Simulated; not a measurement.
# PbTiO3, r2SCANh: a self-consistent calculation at fixed positions

Program: an electronic-structure code (development build), plane waves with its own PAW datasets. The cell matches entry 2107532 of the Crystallography Open Database, at 1.032 times its volume per atom.

## Input

Lengths are in Å, energies in eV and positions fractional. Keys for the starting density, mixing and convergence are left out.

```yaml
crystal:
  lattice:
    - [4.00906601, 0.0, 0.0]
    - [0.0, 4.00906601, 0.0]
    - [0.0, 0.0, 4.00906601]
  atoms:
    - { symbol: Pb, position: [0.0, 0.0, 0.0] }
    - { symbol: Ti, position: [0.5, 0.5, 0.5], spin: 1.0 }
    - { symbol: O, position: [0.0, 0.5, 0.5] }
    - { symbol: O, position: [0.5, 0.0, 0.5] }
    - { symbol: O, position: [0.5, 0.5, 0.0] }
kpoints:
  mp_grid: { grid: [3, 3, 3], shift: [0, 0, 0] }
magnetization:
  spin_polarized: true
scf:
  occupations: { method: fermi_dirac }
hamiltonian:
  pseudopotentials: { kind: paw }
  xc: r2scanh
basis:
  ecutwfc: 500
```

## Result

The hybrid ran on the mesh above. Its free energy and density were then corrected to a 5×5×5 mesh, by adding the change that an r2SCAN run showed between the two meshes.

- Free energy: -16133.4351 eV per cell, -3226.6870 eV per atom (its zero depends on the PAW datasets)
- Valence electrons: 44
- k-points at the start of the run: 4
- Spin: collinear, with every site's spin moment under 0.01 μB

Electrons near each atom are the smooth valence density's integral over a sphere (radii in Å: Pb 1.40, Ti 1.40, O 0.95). The spheres may overlap, only waves up to 11 Å⁻¹ are summed, and the values aren't ionic charges.

| Atom | Electrons |
|---|---|
| Pb 1 | 11.73 |
| Ti 2 | 11.52 |
| O 3 | 5.71 |
| O 4 | 5.71 |
| O 5 | 5.71 |

Long-wave Fourier components of the smooth valence density, as its integral over the cell times exp(-iG·r), in electrons:

| h k l | d, Å | Re | Im |
|---|---|---|---|
| 0 0 1 | 4.009 | -4.33 | 0.00 |
| 0 1 0 | 4.009 | -4.33 | 0.00 |
| 1 0 0 | 4.009 | -4.33 | 0.00 |
| 0 1 1 | 2.835 | 9.40 | 0.00 |
| 0 1 -1 | 2.835 | 9.40 | 0.00 |
| 1 0 1 | 2.835 | 9.40 | 0.00 |
| 1 0 -1 | 2.835 | 9.40 | 0.00 |
| 1 1 0 | 2.835 | 9.40 | 0.00 |
| 1 -1 0 | 2.835 | 9.40 | 0.00 |
| 1 1 1 | 2.315 | 10.8 | 0.00 |
| 1 1 -1 | 2.315 | 10.8 | 0.00 |
| 1 -1 1 | 2.315 | 10.8 | 0.00 |
| 1 -1 -1 | 2.315 | 10.8 | 0.00 |
| 0 0 2 | 2.005 | 18.2 | 0.00 |

This state isn't known to be the ground state. A hybrid can settle in a wrong state on a partly filled d or f shell, so these values are doubtful.
